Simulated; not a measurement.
# BiCsF6, a composed functional: a self-consistent calculation at fixed positions

Program: an electronic-structure code (development build), plane waves with its own PAW datasets. The cell is a known structure type with other elements put in, at an estimated volume. It was generated, and needn't be a real material.

## Input

Lengths are in Å, energies in eV and positions fractional. Keys for the starting density, mixing and convergence are left out.

```yaml
crystal:
  lattice:
    - [3.836048, 2.214741, 2.616064]
    - [-3.836048, 2.214741, 2.616064]
    - [0.0, -4.429492, 2.616064]
  atoms:
    - { symbol: Bi, position: [0.0, 0.0, 0.0] }
    - { symbol: Cs, position: [0.5, 0.5, 0.5] }
    - { symbol: F, position: [0.716, 0.789, 0.103] }
    - { symbol: F, position: [0.103, 0.716, 0.789] }
    - { symbol: F, position: [0.789, 0.103, 0.716] }
    - { symbol: F, position: [0.284, 0.211, 0.897] }
    - { symbol: F, position: [0.897, 0.284, 0.211] }
    - { symbol: F, position: [0.211, 0.897, 0.284] }
kpoints:
  mp_grid: { grid: [2, 2, 2], shift: [0, 0, 0] }
magnetization:
  spin_polarized: false
scf:
  occupations: { method: fermi_dirac }
hamiltonian:
  pseudopotentials: { kind: paw }
  xc:
    exchange: pbe
    correlation: pbe
    exx: { coeff: 0.205, omega: 0.139 }
total_charge: -2
basis:
  ecutwfc: 420
```

## Result

The hybrid ran on the mesh above. Its free energy and density were then corrected to a 4×4×4 mesh, by adding the change that a PBE run showed between the two meshes.

- Free energy: -22906.8012 eV per cell, -2863.3501 eV per atom (its zero depends on the PAW datasets)
- Valence electrons: 68
- k-points at the start of the run: 4
- Spin: not polarised

Electrons near each atom are the smooth valence density's integral over a sphere (radii in Å: Bi 1.40, Cs 1.40, F 0.96). The spheres may overlap, only waves up to 11 Å⁻¹ are summed, and the values aren't ionic charges.

| Atom | Electrons |
|---|---|
| Bi 1 | 14.78 |
| Cs 2 | 6.81 |
| F 3 | 6.90 |
| F 4 | 6.90 |
| F 5 | 6.90 |
| F 6 | 6.90 |
| F 7 | 6.90 |
| F 8 | 6.90 |

Long-wave Fourier components of the smooth valence density, as its integral over the cell times exp(-iG·r), in electrons:

| h k l | d, Å | Re | Im |
|---|---|---|---|
| 0 0 1 | 5.071 | 16.4 | 0.00 |
| 1 0 0 | 5.071 | 16.4 | 0.00 |
| 0 1 0 | 5.071 | 16.4 | 0.00 |
| 0 1 -1 | 3.836 | 11.0 | 0.00 |
| 1 0 -1 | 3.836 | 11.0 | 0.00 |
| 1 -1 0 | 3.836 | 11.0 | 0.00 |
| 0 1 1 | 3.379 | 14.9 | 0.00 |
| 1 0 1 | 3.379 | 14.9 | 0.00 |
| 1 1 0 | 3.379 | 14.9 | 0.00 |
| 1 1 -1 | 3.059 | 11.9 | 0.00 |
| 1 -1 1 | 3.059 | 11.9 | 0.00 |
| 1 -1 -1 | 3.059 | 11.9 | 0.00 |
| 1 1 1 | 2.616 | -19.4 | 0.00 |
| 0 0 2 | 2.535 | -6.69 | 0.00 |

This state isn't known to be the ground state.
